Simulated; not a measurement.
# SnH6K2O6, LDA: a self-consistent calculation at fixed positions

Program: an electronic-structure code (development build), plane waves with its own PAW datasets. The cell is strained, with displaced atoms. It was generated, and needn't be a real material.

## Input

Lengths are in Å, energies in eV and positions fractional. Keys for the starting density, mixing and convergence are left out.

```yaml
crystal:
  lattice:
    - [3.276681, 1.886984, 4.212726]
    - [-3.301734, 1.924639, 4.215262]
    - [0.020084, -3.814284, 4.215166]
  atoms:
    - { symbol: Sn, position: [0.996007, 0.001634, 0.011708] }
    - { symbol: H, position: [0.245599, 0.347056, 0.824547] }
    - { symbol: H, position: [0.787356, 0.225625, 0.375728] }
    - { symbol: H, position: [0.379731, 0.789214, 0.233606] }
    - { symbol: H, position: [0.780741, 0.620499, 0.203433] }
    - { symbol: H, position: [0.214847, 0.751432, 0.645956] }
    - { symbol: H, position: [0.642658, 0.196899, 0.77014] }
    - { symbol: K, position: [0.29057, 0.288312, 0.277222] }
    - { symbol: K, position: [0.697715, 0.709928, 0.716661] }
    - { symbol: O, position: [0.302698, 0.198663, 0.812312] }
    - { symbol: O, position: [0.795032, 0.311882, 0.166152] }
    - { symbol: O, position: [0.190078, 0.812839, 0.289985] }
    - { symbol: O, position: [0.690492, 0.819611, 0.210291] }
    - { symbol: O, position: [0.201444, 0.702154, 0.811903] }
    - { symbol: O, position: [0.814007, 0.210677, 0.706419] }
kpoints:
  mp_grid: { grid: [4, 4, 4], shift: [0.5, 0.5, 0.5] }
magnetization:
  spin_polarized: false
scf:
  occupations: { method: fermi_dirac, width: 0.061 }
  lower_state_search: "off"
hamiltonian:
  pseudopotentials: { kind: paw }
  xc: lda
basis:
  ecutwfc: 420
```

## Result

- Free energy: -12301.0411 eV per cell, -820.0694 eV per atom (its zero depends on the PAW datasets)
- Energy extrapolated to zero smearing: -12301.0411 eV per cell
- Valence electrons: 74
- k-points at the start of the run: 32
- Spin: not polarised

Electrons near each atom are the smooth valence density's integral over a sphere (radii in Å: Sn 1.40, H 0.66, K 1.40, O 0.95). The spheres may overlap, only waves up to 11 Å⁻¹ are summed, and the values aren't ionic charges.

| Atom | Electrons |
|---|---|
| Sn 1 | 12.60 |
| H 2 | 1.56 |
| H 3 | 0.73 |
| H 4 | 0.99 |
| H 5 | 0.79 |
| H 6 | 1.32 |
| H 7 | 1.14 |
| K 8 | 7.85 |
| K 9 | 7.85 |
| O 10 | 5.96 |
| O 11 | 5.71 |
| O 12 | 5.82 |
| O 13 | 5.72 |
| O 14 | 5.90 |
| O 15 | 5.83 |

Long-wave Fourier components of the smooth valence density, as its integral over the cell times exp(-iG·r), in electrons:

| h k l | d, Å | Re | Im |
|---|---|---|---|
| 0 1 0 | 5.221 | 11.1 | -0.55 |
| 0 0 1 | 5.212 | 13.7 | -0.68 |
| 1 0 0 | 5.175 | 10.1 | -0.01 |
| 1 0 1 | 4.245 | 7.78 | -0.91 |
| 1 1 0 | 4.240 | 8.34 | -1.06 |
| 0 1 1 | 4.225 | 8.04 | -3.28 |
| 1 1 1 | 4.214 | 8.42 | 0.47 |
| 0 1 -1 | 3.316 | 8.12 | 0.21 |
| 1 -1 0 | 3.289 | 8.63 | 0.25 |
| 1 0 -1 | 3.283 | 9.34 | 0.24 |
| 1 -1 1 | 2.794 | 5.70 | -1.17 |
| 1 1 -1 | 2.789 | 6.80 | -0.03 |
| 1 -1 -1 | 2.769 | 7.15 | 0.67 |
| 1 2 1 | 2.768 | 3.90 | 0.17 |

This state isn't known to be the ground state.
